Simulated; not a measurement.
# K2Sn2As2, r2SCAN with spin-orbit coupling: a self-consistent calculation at fixed positions

Program: an electronic-structure code (development build), plane waves with its own PAW datasets. The cell is strained, with displaced atoms. It was generated, and needn't be a real material.

## Input

Lengths are in Å, energies in eV and positions fractional. Keys for the starting density, mixing and convergence are left out.

```yaml
crystal:
  lattice:
    - [4.169474, -0.005299, -0.002176]
    - [-2.089327, 3.636262, 9.9e-05]
    - [-0.0068, -0.003569, 13.001217]
  atoms:
    - { symbol: K, position: [0.321694, 0.658966, 0.995557] }
    - { symbol: K, position: [0.67508, 0.303392, 0.503016] }
    - { symbol: Sn, position: [0.993671, 0.975583, 0.281819] }
    - { symbol: Sn, position: [0.990227, 0.974396, 0.779285] }
    - { symbol: As, position: [0.309812, 0.671695, 0.677274] }
    - { symbol: As, position: [0.658492, 0.340539, 0.169825] }
kpoints:
  mp_grid: { grid: [5, 5, 2], shift: [0.5, 0.5, 0.5] }
magnetization:
  noncollinear: true
  spin_orbit: true
scf:
  occupations: { method: fermi_dirac, width: 0.0604 }
hamiltonian:
  pseudopotentials: { kind: paw_fr }
  xc: r2scan
basis:
  ecutwfc: 500
```

## Result

- Free energy: -24866.7667 eV per cell, -4144.4611 eV per atom (its zero depends on the PAW datasets)
- Energy extrapolated to zero smearing: -24866.7667 eV per cell
- Valence electrons: 76
- k-points at the start of the run: 25
- Spin: spinor wavefunctions, with every site's spin moment under 0.01 μB

Electrons near each atom are the smooth valence density's integral over a sphere (radii in Å: K 1.40, Sn 1.40, As 1.40). The spheres may overlap, only waves up to 11 Å⁻¹ are summed, and the values aren't ionic charges.

| Atom | Electrons |
|---|---|
| K 1 | 7.84 |
| K 2 | 7.84 |
| Sn 3 | 12.14 |
| Sn 4 | 12.20 |
| As 5 | 14.06 |
| As 6 | 13.99 |

Long-wave Fourier components of the smooth valence density, as the integral over the cell of the density times exp(-iG·r), in electrons:

| h k l | d, Å | Re | Im |
|---|---|---|---|
| 0 0 1 | 13.001 | 0.41 | 0.75 |
| 0 0 2 | 6.501 | -23.0 | -13.1 |
| 0 0 3 | 4.334 | 0.17 | -1.04 |
| 0 1 0 | 3.634 | 2.16 | 2.77 |
| 1 -1 0 | 3.620 | -0.30 | -2.84 |
| 1 0 0 | 3.613 | 3.38 | -0.14 |
| 0 1 -1 | 3.500 | 15.2 | 0.89 |
| 0 1 1 | 3.499 | -19.0 | 1.75 |
| 1 -1 -1 | 3.488 | 18.5 | 2.93 |
| 1 -1 1 | 3.487 | -14.8 | -2.14 |
| 1 0 -1 | 3.482 | -18.4 | -2.64 |
| 1 0 1 | 3.480 | 16.1 | 0.43 |
| 0 0 4 | 3.250 | 15.6 | 7.83 |
| 0 1 -2 | 3.172 | -12.6 | -19.0 |

This state isn't known to be the ground state.
